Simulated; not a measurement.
# Yb2Se2, PBEsol +U: a self-consistent calculation at fixed positions

Program: an electronic-structure code (development build), plane waves with its own PAW datasets. The cell is a known structure type with other elements put in, at an estimated volume. It was generated, and needn't be a real material.

## Input

Lengths are in Å, energies in eV and positions fractional. Keys for the starting density, mixing and convergence are left out.

```yaml
crystal:
  lattice:
    - [4.02058102, 0.0, 0.0]
    - [-2.01029101, 3.48192869, 0.0]
    - [0.0, 0.0, 6.56929058]
  atoms:
    - { symbol: Yb, position: [0.0, 0.0, 0.0] }
    - { symbol: Yb, position: [0.0, 0.0, 0.5] }
    - { symbol: Se, position: [0.33333, 0.66667, 0.25] }
    - { symbol: Se, position: [0.66666, 0.33333, 0.75] }
kpoints:
  mp_grid: { grid: [5, 5, 3], shift: [0.0, 0.0, 0.5] }
magnetization:
  spin_polarized: false
scf:
  occupations: { method: fermi_dirac, width: 0.1368 }
hamiltonian:
  pseudopotentials: { kind: paw }
  xc: pbesol
  hubbard:
    projectors: all-electron-ortho-atomic
    sites:
      - { species: Yb, l: f, u_eff: 2.76 }
      - { species: Se, l: p, u_eff: 0.0 }
    v: [{ species: [Yb, Se], l: [f, p], v: 1.59, r_cut: 3.412 }]
basis:
  ecutwfc: 420
```

## Result

- Free energy: -38208.3593 eV per cell, -9552.0898 eV per atom (its zero depends on the PAW datasets)
- Energy extrapolated to zero smearing: -38208.2995 eV per cell
- Valence electrons: 80
- k-points at the start of the run: 10
- Spin: not polarised

Electrons near each atom are the smooth valence density's integral over a sphere (radii in Å: Yb 1.40, Se 1.40). The spheres may overlap, only waves up to 11 Å⁻¹ are summed, and the values aren't ionic charges.

| Atom | Electrons |
|---|---|
| Yb 1 | 22.18 |
| Yb 2 | 22.18 |
| Se 3 | 15.21 |
| Se 4 | 15.21 |

Long-wave Fourier components of the smooth valence density, as its integral over the cell times exp(-iG·r), in electrons:

| h k l | d, Å | Re | Im |
|---|---|---|---|
| 1 0 0 | 3.482 | 23.8 | 0.00 |
| 1 -1 0 | 3.482 | 23.8 | 0.00 |
| 0 1 0 | 3.482 | 23.8 | 0.00 |
| 0 0 2 | 3.285 | 11.5 | 0.00 |
| 0 1 1 | 3.076 | 19.3 | 0.00 |
| 0 1 -1 | 3.076 | -19.3 | 0.00 |
| 1 0 1 | 3.076 | -19.3 | 0.00 |
| 1 0 -1 | 3.076 | 19.3 | 0.00 |
| 1 -1 1 | 3.076 | 19.3 | 0.00 |
| 1 -1 -1 | 3.076 | -19.3 | 0.00 |
| 1 0 2 | 2.389 | 37.4 | 0.00 |
| 1 0 -2 | 2.389 | 37.4 | 0.00 |
| 1 -1 2 | 2.389 | 37.4 | 0.00 |
| 1 -1 -2 | 2.389 | 37.4 | 0.00 |

This state isn't known to be the ground state.
